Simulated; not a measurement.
# Lu2Br2Te2, PBE: a self-consistent calculation at fixed positions

Program: an electronic-structure code (development build), plane waves with its own PAW datasets. The cell is a known structure type with other elements put in, at an estimated volume. It was generated, and needn't be a real material.

## Input

Lengths are in Å, energies in eV and positions fractional. Keys for the starting density, mixing and convergence are left out.

```yaml
crystal:
  lattice:
    - [4.266332, 0.0, 0.0]
    - [0.0, 4.266332, 0.0]
    - [0.0, 0.0, 9.467391]
  atoms:
    - { symbol: Lu, position: [0.75, 0.75, 0.36724] }
    - { symbol: Lu, position: [0.25, 0.25, 0.63276] }
    - { symbol: Br, position: [0.25, 0.25, 0.1718] }
    - { symbol: Br, position: [0.75, 0.75, 0.8282] }
    - { symbol: Te, position: [0.75, 0.25, 0.5] }
    - { symbol: Te, position: [0.25, 0.75, 0.5] }
kpoints:
  mp_grid: { grid: [4, 4, 2], shift: [0.0, 0.0, 0.5] }
magnetization:
  spin_polarized: false
scf:
  occupations: { method: fermi_dirac }
  lower_state_search: "off"
hamiltonian:
  pseudopotentials: { kind: paw }
  xc: pbe
basis:
  ecutwfc: 420
```

## Result

- Free energy: -48987.3628 eV per cell, -8164.5605 eV per atom (its zero depends on the PAW datasets)
- Energy extrapolated to zero smearing: -48987.3476 eV per cell
- Valence electrons: 96
- k-points at the start of the run: 6
- Spin: not polarised

Electrons near each atom are the smooth valence density's integral over a sphere (radii in Å: Lu 1.40, Br 1.40, Te 1.40). The spheres may overlap, only waves up to 11 Å⁻¹ are summed, and the values aren't ionic charges.

| Atom | Electrons |
|---|---|
| Lu 1 | 23.66 |
| Lu 2 | 23.66 |
| Br 3 | 5.99 |
| Br 4 | 5.99 |
| Te 5 | 15.07 |
| Te 6 | 15.07 |

Long-wave Fourier components of the smooth valence density, as its integral over the cell times exp(-iG·r), in electrons:

| h k l | d, Å | Re | Im |
|---|---|---|---|
| 0 0 1 | 9.467 | -55.8 | 0.00 |
| 0 0 2 | 4.734 | 16.1 | 0.00 |
| 0 1 1 | 3.890 | 21.4 | 0.00 |
| 0 1 -1 | 3.890 | -21.4 | 0.00 |
| 1 0 1 | 3.890 | 21.4 | 0.00 |
| 1 0 -1 | 3.890 | -21.4 | 0.00 |
| 0 1 2 | 3.169 | -40.8 | 0.00 |
| 0 1 -2 | 3.169 | 40.8 | 0.00 |
| 1 0 2 | 3.169 | -40.8 | 0.00 |
| 1 0 -2 | 3.169 | 40.8 | 0.00 |
| 0 0 3 | 3.156 | 2.50 | 0.00 |
| 1 1 0 | 3.017 | -21.1 | 0.00 |
| 1 -1 0 | 3.017 | 21.1 | 0.00 |
| 1 1 1 | 2.874 | 1.93 | 0.00 |

This state isn't known to be the ground state.
